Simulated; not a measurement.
# RbW, r2SCAN: a self-consistent calculation at fixed positions

Program: an electronic-structure code (development build), plane waves with its own PAW datasets. The cell is a crystal's, with a point defect. It was generated, and needn't be a real material.

## Input

Lengths are in Å, energies in eV and positions fractional. Keys for the starting density, mixing and convergence are left out.

```yaml
crystal:
  lattice:
    - [0.009746, 3.286741, 3.29626]
    - [3.265505, 0.008822, 3.297184]
    - [3.258657, 3.280817, 0.01567]
  atoms:
    - { symbol: Rb, position: [0.004945, 0.979143, 0.963332] }
    - { symbol: W, position: [0.457017, 0.514342, 0.52815] }
kpoints:
  mp_grid: { grid: [5, 5, 5], shift: [0.5, 0.0, 0.0] }
magnetization:
  spin_polarized: false
scf:
  occupations: { method: gaussian, width: 0.011 }
  lower_state_search: "off"
hamiltonian:
  pseudopotentials: { kind: paw }
  xc: r2scan
basis:
  ecutwfc: 500
```

## Result

- Free energy: -13666.1217 eV per cell, -6833.0609 eV per atom (its zero depends on the PAW datasets)
- Energy extrapolated to zero smearing: -13666.1215 eV per cell
- Valence electrons: 23
- k-points at the start of the run: 63
- Spin: not polarised

Electrons near each atom are the smooth valence density's integral over a sphere (radii in Å: Rb 1.40, W 1.40). The spheres may overlap, only waves up to 11 Å⁻¹ are summed, and the values aren't ionic charges.

| Atom | Electrons |
|---|---|
| Rb 1 | 7.56 |
| W 2 | 11.99 |

Long-wave Fourier components of the smooth valence density, as its integral over the cell times exp(-iG·r), in electrons:

| h k l | d, Å | Re | Im |
|---|---|---|---|
| 1 1 1 | 3.795 | -4.08 | 1.69 |
| 0 1 0 | 3.781 | -3.79 | 1.51 |
| 1 0 0 | 3.780 | -3.47 | -2.59 |
| 0 0 1 | 3.771 | -3.78 | 2.80 |
| 1 1 0 | 3.289 | 12.4 | 1.88 |
| 1 0 1 | 3.279 | 12.3 | 1.63 |
| 0 1 1 | 3.257 | 11.8 | -0.49 |
| 2 1 1 | 2.327 | 7.67 | 2.23 |
| 1 2 1 | 2.320 | 7.63 | 0.75 |
| 0 1 -1 | 2.317 | 7.89 | 0.18 |
| 1 1 2 | 2.312 | 7.41 | 0.53 |
| 1 -1 0 | 2.310 | 7.51 | 1.40 |
| 1 0 -1 | 2.308 | 7.29 | 1.56 |
| 2 2 1 | 1.986 | -2.17 | 0.06 |

This state isn't known to be the ground state.
